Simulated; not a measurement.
# Ge7O16, r2SCAN: a self-consistent calculation at fixed positions

Program: an electronic-structure code (development build), plane waves with its own PAW datasets. The cell is a crystal's, with a point defect. It was generated, and needn't be a real material.

## Input

Lengths are in Å, energies in eV and positions fractional. Keys for the starting density, mixing and convergence are left out.

```yaml
crystal:
  lattice:
    - [4.35724698, 4.35724698, 0.0]
    - [-4.35724698, 4.35724698, 0.0]
    - [0.0, 0.0, 5.75156601]
  atoms:
    - { symbol: Ge, position: [0.0, 0.0, 0.5] }
    - { symbol: Ge, position: [0.5, 0.5, 0.0] }
    - { symbol: Ge, position: [0.5, 0.5, 0.5] }
    - { symbol: Ge, position: [0.5, 0.0, 0.25] }
    - { symbol: Ge, position: [0.5, 0.0, 0.75] }
    - { symbol: Ge, position: [0.0, 0.5, 0.25] }
    - { symbol: Ge, position: [0.0, 0.5, 0.75] }
    - { symbol: O, position: [0.304, 0.0, 0.0], spin: 0.5 }
    - { symbol: O, position: [0.304, 0.0, 0.5] }
    - { symbol: O, position: [0.804, 0.5, 0.0] }
    - { symbol: O, position: [0.804, 0.5, 0.5] }
    - { symbol: O, position: [0.696, 0.0, 0.0], spin: 0.5 }
    - { symbol: O, position: [0.696, 0.0, 0.5] }
    - { symbol: O, position: [0.196, 0.5, 0.0] }
    - { symbol: O, position: [0.196, 0.5, 0.5] }
    - { symbol: O, position: [0.5, 0.696, 0.25] }
    - { symbol: O, position: [0.5, 0.696, 0.75] }
    - { symbol: O, position: [0.0, 0.196, 0.25], spin: 0.5 }
    - { symbol: O, position: [0.0, 0.196, 0.75], spin: 0.5 }
    - { symbol: O, position: [0.5, 0.304, 0.25] }
    - { symbol: O, position: [0.5, 0.304, 0.75] }
    - { symbol: O, position: [0.0, 0.804, 0.25], spin: 0.5 }
    - { symbol: O, position: [0.0, 0.804, 0.75], spin: 0.5 }
kpoints:
  mp_grid: { grid: [3, 3, 3], shift: [0.0, 0.0, 0.0] }
magnetization:
  spin_polarized: true
scf:
  occupations: { method: fermi_dirac, width: 0.0573 }
hamiltonian:
  pseudopotentials: { kind: paw }
  xc: r2scan
basis:
  ecutwfc: 500
total_charge: -1
```

## Result

- Free energy: -39198.1268 eV per cell, -1704.2664 eV per atom (its zero depends on the PAW datasets)
- Energy extrapolated to zero smearing: -39198.0974 eV per cell
- Valence electrons: 195
- k-points at the start of the run: 8
- Spin: collinear
- Total spin moment of the cell: about 3.0 μB

Electrons near each atom are the smooth valence density's integral over a sphere (radii in Å: Ge 1.40, O 0.95). The spheres may overlap, only waves up to 11 Å⁻¹ are summed, and the values aren't ionic charges. The spin moments are the program's own, from other spheres that don't overlap.

| Atom | Electrons | Spin moment, μB |
|---|---|---|
| Ge 1 | 14.59 | -0.01 |
| Ge 2 | 14.60 | 0.00 |
| Ge 3 | 14.66 | 0.00 |
| Ge 4 | 14.64 | -0.01 |
| Ge 5 | 14.64 | -0.01 |
| Ge 6 | 14.64 | -0.01 |
| Ge 7 | 14.64 | -0.01 |
| O 8 | 5.64 | 0.48 |
| O 9 | 5.90 | 0.03 |
| O 10 | 5.89 | 0.02 |
| O 11 | 5.89 | 0.07 |
| O 12 | 5.64 | 0.48 |
| O 13 | 5.90 | 0.03 |
| O 14 | 5.89 | 0.02 |
| O 15 | 5.89 | 0.07 |
| O 16 | 5.90 | 0.01 |
| O 17 | 5.90 | 0.01 |
| O 18 | 5.68 | 0.39 |
| O 19 | 5.68 | 0.39 |
| O 20 | 5.90 | 0.01 |
| O 21 | 5.90 | 0.01 |
| O 22 | 5.68 | 0.39 |
| O 23 | 5.68 | 0.39 |

Long-wave Fourier components of the smooth valence density, as its integral over the cell times exp(-iG·r), in electrons:

| h k l | d, Å | Re | Im |
|---|---|---|---|
| 0 1 0 | 6.162 | -12.2 | 0.00 |
| 1 0 0 | 6.162 | -12.1 | 0.00 |
| 0 0 1 | 5.752 | -12.0 | 0.00 |
| 1 1 0 | 4.357 | -11.1 | 0.00 |
| 1 -1 0 | 4.357 | -11.1 | 0.00 |
| 0 1 1 | 4.205 | -11.0 | 0.00 |
| 0 1 -1 | 4.205 | -11.0 | 0.00 |
| 1 0 1 | 4.205 | -10.9 | 0.00 |
| 1 0 -1 | 4.205 | -10.9 | 0.00 |
| 1 1 1 | 3.473 | -10.1 | 0.00 |
| 1 1 -1 | 3.473 | -10.1 | 0.00 |
| 1 -1 1 | 3.473 | -10.1 | 0.00 |
| 1 -1 -1 | 3.473 | -10.1 | 0.00 |
| 0 2 0 | 3.081 | 74.8 | 0.00 |

This state isn't known to be the ground state.
